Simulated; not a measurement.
# Se4Tl2Fe2, r2SCAN: a self-consistent calculation at fixed positions

Program: an electronic-structure code (development build), plane waves with its own PAW datasets. The cell matches entry 1524708 of the Crystallography Open Database, at 1.020 times its volume per atom.

## Input

Lengths are in Å, energies in eV and positions fractional. Keys for the starting density, mixing and convergence are left out.

```yaml
crystal:
  lattice:
    - [6.025289, 2.76278599, 0.0]
    - [6.025289, -2.76278599, 0.0]
    - [3.37798646, 0.0, -6.30917659]
  atoms:
    - { symbol: Se, position: [0.5357, 0.5357, 0.7101] }
    - { symbol: Se, position: [0.4643, 0.4643, 0.2899] }
    - { symbol: Tl, position: [0.1752, 0.1752, 0.3686] }
    - { symbol: Tl, position: [0.8248, 0.8248, 0.6314] }
    - { symbol: Fe, position: [0.2493, 0.7507, 0.0] }
    - { symbol: Fe, position: [0.7507, 0.2493, 0.0] }
    - { symbol: Se, position: [0.1783, 0.1783, 0.9093] }
    - { symbol: Se, position: [0.8217, 0.8217, 0.0907] }
kpoints:
  mp_grid: { grid: [4, 4, 3], shift: [0.5, 0.5, 0.5] }
magnetization:
  spin_polarized: true
scf:
  occupations: { method: fermi_dirac, width: 0.0144 }
hamiltonian:
  pseudopotentials: { kind: paw }
  xc: r2scan
basis:
  ecutwfc: 500
```

## Result

- Free energy: -53805.3526 eV per cell, -6725.6691 eV per atom (its zero depends on the PAW datasets)
- Energy extrapolated to zero smearing: -53805.3526 eV per cell
- Valence electrons: 122
- k-points at the start of the run: 24 (the crystal's symmetry wasn't imposed)
- Spin: collinear
- Total spin moment of the cell: about 0.0 μB

Electrons near each atom are the smooth valence density's integral over a sphere (radii in Å: Se 1.40, Tl 1.40, Fe 1.40). The spheres may overlap, only waves up to 11 Å⁻¹ are summed, and the values aren't ionic charges. The spin moments are the program's own, from other spheres that don't overlap.

| Atom | Electrons | Spin moment, μB |
|---|---|---|
| Se 1 | 15.10 | 0.00 |
| Se 2 | 15.10 | 0.00 |
| Tl 3 | 11.13 | 0.00 |
| Tl 4 | 11.13 | 0.00 |
| Fe 5 | 15.60 | -3.27 |
| Fe 6 | 15.60 | 3.27 |
| Se 7 | 15.10 | 0.00 |
| Se 8 | 15.10 | 0.00 |

Long-wave Fourier components of the smooth valence density, as its integral over the cell times exp(-iG·r), in electrons:

| h k l | d, Å | Re | Im |
|---|---|---|---|
| 0 0 1 | 6.309 | 31.5 | 0.00 |
| 1 1 1 | 5.556 | 27.1 | 0.00 |
| 1 1 0 | 5.312 | 23.8 | 0.00 |
| 0 1 0 | 4.902 | -5.65 | 0.00 |
| 1 0 0 | 4.902 | -5.65 | 0.00 |
| 0 1 1 | 4.358 | 5.33 | 0.00 |
| 1 0 1 | 4.358 | 5.33 | 0.00 |
| 1 1 2 | 3.545 | 25.1 | 0.00 |
| 0 1 -1 | 3.518 | 13.7 | 0.00 |
| 1 0 -1 | 3.518 | 13.7 | 0.00 |
| 1 1 -1 | 3.357 | 2.24 | 0.00 |
| 1 2 1 | 3.238 | -19.1 | 0.00 |
| 2 1 1 | 3.238 | -19.1 | 0.00 |
| 0 0 2 | 3.155 | 11.7 | 0.00 |

This state isn't known to be the ground state.
